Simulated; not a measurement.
# La2Mn2S8, r2SCAN: a self-consistent calculation at fixed positions

Program: an electronic-structure code (development build), plane waves with its own PAW datasets. The cell is a known structure type with other elements put in, at an estimated volume. It was generated, and needn't be a real material.

## Input

Lengths are in Å, energies in eV and positions fractional. Keys for the starting density, mixing and convergence are left out.

```yaml
crystal:
  lattice:
    - [6.802626, 0.0, 0.0]
    - [0.0, 5.801682, 0.0]
    - [-2.114447, 0.0, 6.48064]
  atoms:
    - { symbol: La, position: [0.5, 0.5, 0.0] }
    - { symbol: La, position: [0.5, 0.0, 0.5] }
    - { symbol: Mn, position: [0.0, 0.5, 0.5] }
    - { symbol: Mn, position: [0.0, 0.0, 0.0] }
    - { symbol: S, position: [0.8757, 0.7633, 0.6655] }
    - { symbol: S, position: [0.1243, 0.2633, 0.8345] }
    - { symbol: S, position: [0.1243, 0.2367, 0.3345] }
    - { symbol: S, position: [0.8757, 0.7367, 0.1655] }
    - { symbol: S, position: [0.3014, 0.6529, 0.6101] }
    - { symbol: S, position: [0.6986, 0.1529, 0.8899] }
    - { symbol: S, position: [0.6986, 0.3471, 0.3899] }
    - { symbol: S, position: [0.3014, 0.8471, 0.1101] }
kpoints:
  mp_grid: { grid: [3, 3, 3], shift: [0.5, 0.0, 0.0] }
magnetization:
  spin_polarized: false
scf:
  occupations: { method: fermi_dirac }
  lower_state_search: "off"
hamiltonian:
  pseudopotentials: { kind: paw }
  xc: r2scan
basis:
  ecutwfc: 500
```

## Result

- Free energy: -27592.0221 eV per cell, -2299.3352 eV per atom (its zero depends on the PAW datasets)
- Energy extrapolated to zero smearing: -27591.7640 eV per cell
- Valence electrons: 100
- k-points at the start of the run: 10
- Spin: not polarised

Electrons near each atom are the smooth valence density's integral over a sphere (radii in Å: La 1.40, Mn 1.40, S 1.32). The spheres may overlap, only waves up to 11 Å⁻¹ are summed, and the values aren't ionic charges.

| Atom | Electrons |
|---|---|
| La 1 | 8.32 |
| La 2 | 8.32 |
| Mn 3 | 15.10 |
| Mn 4 | 15.10 |
| S 5 | 5.30 |
| S 6 | 5.30 |
| S 7 | 5.30 |
| S 8 | 5.30 |
| S 9 | 5.50 |
| S 10 | 5.50 |
| S 11 | 5.50 |
| S 12 | 5.50 |

Long-wave Fourier components of the smooth valence density, as its integral over the cell times exp(-iG·r), in electrons:

| h k l | d, Å | Re | Im |
|---|---|---|---|
| 1 0 0 | 6.467 | 18.2 | 0.00 |
| 0 1 1 | 4.323 | 18.2 | 0.00 |
| 0 1 -1 | 4.323 | 18.2 | 0.00 |
| 1 1 0 | 4.319 | 1.42 | 0.00 |
| 1 -1 0 | 4.319 | -1.42 | 0.00 |
| 1 1 -1 | 3.996 | 38.9 | 0.00 |
| 1 -1 -1 | 3.996 | 38.9 | 0.00 |
| 1 0 -2 | 3.342 | 11.3 | 0.00 |
| 1 1 1 | 3.293 | 24.0 | 0.00 |
| 1 -1 1 | 3.293 | 24.0 | 0.00 |
| 0 0 2 | 3.240 | 27.2 | 0.00 |
| 2 0 0 | 3.234 | 21.0 | 0.00 |
| 0 2 0 | 2.901 | 14.7 | 0.00 |
| 1 1 -2 | 2.896 | 1.31 | 0.00 |

This state isn't known to be the ground state.
